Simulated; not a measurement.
# Mg2CdTe4, r2SCAN: a self-consistent calculation at fixed positions

Program: an electronic-structure code (development build), plane waves with its own PAW datasets. The cell is a known structure type with other elements put in, at an estimated volume. It was generated, and needn't be a real material.

## Input

Lengths are in Å, energies in eV and positions fractional. Keys for the starting density, mixing and convergence are left out.

```yaml
crystal:
  lattice:
    - [0.0, 6.035036, 0.0]
    - [6.035036, 0.0, 0.0]
    - [3.017518, 3.017518, -6.03406]
  atoms:
    - { symbol: Mg, position: [0.75, 0.25, 0.5] }
    - { symbol: Cd, position: [0.0, 0.0, 0.0] }
    - { symbol: Te, position: [0.365, 0.405, 0.73] }
    - { symbol: Te, position: [0.595, 0.095, 0.27] }
    - { symbol: Te, position: [0.905, 0.865, 0.73] }
    - { symbol: Te, position: [0.135, 0.635, 0.27] }
    - { symbol: Mg, position: [0.5, 0.5, 0.0] }
kpoints:
  mp_grid: { grid: [4, 4, 3], shift: [0.5, 0.5, 0.0] }
magnetization:
  spin_polarized: false
scf:
  occupations: { method: methfessel_paxton, width: 0.0422 }
  lower_state_search: "off"
hamiltonian:
  pseudopotentials: { kind: paw }
  xc: r2scan
basis:
  ecutwfc: 500
```

## Result

- Free energy: -40103.2407 eV per cell, -5729.0344 eV per atom (its zero depends on the PAW datasets)
- Energy extrapolated to zero smearing: -40103.2405 eV per cell
- Valence electrons: 104
- k-points at the start of the run: 24
- Spin: not polarised

Electrons near each atom are the smooth valence density's integral over a sphere (radii in Å: Mg 1.40, Cd 1.40, Te 1.40). The spheres may overlap, only waves up to 11 Å⁻¹ are summed, and the values aren't ionic charges.

| Atom | Electrons |
|---|---|
| Mg 1 | 9.05 |
| Cd 2 | 18.88 |
| Te 3 | 14.19 |
| Te 4 | 14.19 |
| Te 5 | 14.19 |
| Te 6 | 14.19 |
| Mg 7 | 9.05 |

Long-wave Fourier components of the smooth valence density, as its integral over the cell times exp(-iG·r), in electrons:

| h k l | d, Å | Re | Im |
|---|---|---|---|
| 0 0 1 | 6.034 | 10.9 | 0.00 |
| 0 1 0 | 5.398 | 8.73 | -3.62 |
| 0 1 1 | 5.398 | 8.72 | 3.61 |
| 1 0 0 | 5.398 | 8.73 | 3.62 |
| 1 0 1 | 5.398 | 8.73 | -3.61 |
| 1 1 1 | 4.267 | 15.3 | 0.00 |
| 1 -1 0 | 4.267 | 15.3 | 0.00 |
| 1 1 0 | 3.484 | 29.8 | 41.4 |
| 1 1 2 | 3.484 | 29.8 | -41.4 |
| 1 -1 1 | 3.484 | 29.8 | 41.4 |
| 1 -1 -1 | 3.484 | 29.8 | -41.4 |
| 0 1 2 | 3.347 | 6.97 | -10.3 |
| 0 1 -1 | 3.347 | 6.97 | 10.3 |
| 1 0 2 | 3.347 | 6.98 | 10.3 |

This state isn't known to be the ground state.
